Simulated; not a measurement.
# Nd4Pb2Zn9, r2SCAN: a self-consistent calculation at fixed positions

Program: an electronic-structure code (development build), plane waves with its own PAW datasets. The cell is a crystal's, with a point defect. It was generated, and needn't be a real material.

## Input

Lengths are in Å, energies in eV and positions fractional. Keys for the starting density, mixing and convergence are left out.

```yaml
crystal:
  lattice:
    - [4.452275, -0.13282, -0.040747]
    - [2.473674, -8.435553, -0.325263]
    - [0.08332, -0.33452, -9.124934]
  atoms:
    - { symbol: Nd, position: [0.77907, 0.409138, 0.725136] }
    - { symbol: Nd, position: [0.21552, 0.584916, 0.247486] }
    - { symbol: Nd, position: [0.023101, 0.036601, 0.012009] }
    - { symbol: Nd, position: [0.944986, 0.028541, 0.509599] }
    - { symbol: Pb, position: [0.447327, 0.105307, 0.758747] }
    - { symbol: Pb, position: [0.560469, 0.879043, 0.256427] }
    - { symbol: Zn, position: [0.204233, 0.63328, 0.843664] }
    - { symbol: Zn, position: [0.840725, 0.365899, 0.410124] }
    - { symbol: Zn, position: [0.8255, 0.382466, 0.09543] }
    - { symbol: Zn, position: [0.186194, 0.623945, 0.6068] }
    - { symbol: Zn, position: [0.327624, 0.292477, 0.026806] }
    - { symbol: Zn, position: [0.691698, 0.712987, 0.465191] }
    - { symbol: Zn, position: [0.673031, 0.692484, 0.014973] }
    - { symbol: Zn, position: [0.340454, 0.315851, 0.538547] }
    - { symbol: Zn, position: [0.41482, 0.216731, 0.257371] }
kpoints:
  mp_grid: { grid: [4, 2, 2], shift: [0.5, 0.0, 0.0] }
magnetization:
  spin_polarized: false
scf:
  occupations: { method: fermi_dirac }
  lower_state_search: standard
hamiltonian:
  pseudopotentials: { kind: paw }
  xc: r2scan
basis:
  ecutwfc: 500
```

## Result

- Free energy: -83145.0288 eV per cell, -5543.0019 eV per atom (its zero depends on the PAW datasets)
- Energy extrapolated to zero smearing: -83144.2655 eV per cell
- Valence electrons: 192
- k-points at the start of the run: 8
- Spin: not polarised

Electrons near each atom are the smooth valence density's integral over a sphere (radii in Å: Nd 1.40, Pb 1.40, Zn 1.40). The spheres may overlap, only waves up to 11 Å⁻¹ are summed, and the values aren't ionic charges.

| Atom | Electrons |
|---|---|
| Nd 1 | 11.53 |
| Nd 2 | 11.53 |
| Nd 3 | 11.49 |
| Nd 4 | 11.47 |
| Pb 5 | 12.28 |
| Pb 6 | 12.36 |
| Zn 7 | 11.27 |
| Zn 8 | 11.36 |
| Zn 9 | 11.44 |
| Zn 10 | 11.51 |
| Zn 11 | 11.62 |
| Zn 12 | 11.51 |
| Zn 13 | 11.16 |
| Zn 14 | 11.55 |
| Zn 15 | 11.40 |

Long-wave Fourier components of the smooth valence density, as its integral over the cell times exp(-iG·r), in electrons:

| h k l | d, Å | Re | Im |
|---|---|---|---|
| 0 0 1 | 9.106 | -4.58 | -10.4 |
| 0 1 0 | 8.342 | -21.1 | -15.0 |
| 0 1 1 | 6.385 | 3.52 | -4.79 |
| 0 1 -1 | 5.941 | 2.53 | 2.09 |
| 0 0 2 | 4.553 | 13.4 | -9.55 |
| 1 1 0 | 4.360 | -15.0 | 5.77 |
| 1 0 0 | 4.235 | -7.59 | -3.24 |
| 0 2 0 | 4.171 | -13.8 | -9.33 |
| 0 1 2 | 4.124 | -10.5 | 5.01 |
| 1 1 1 | 3.985 | -10.3 | 3.85 |
| 0 2 1 | 3.900 | 21.6 | 6.57 |
| 1 1 -1 | 3.882 | 7.81 | -21.1 |
| 0 1 -2 | 3.880 | 8.73 | -6.49 |
| 1 0 -1 | 3.846 | -12.5 | -11.9 |

This state isn't known to be the ground state.
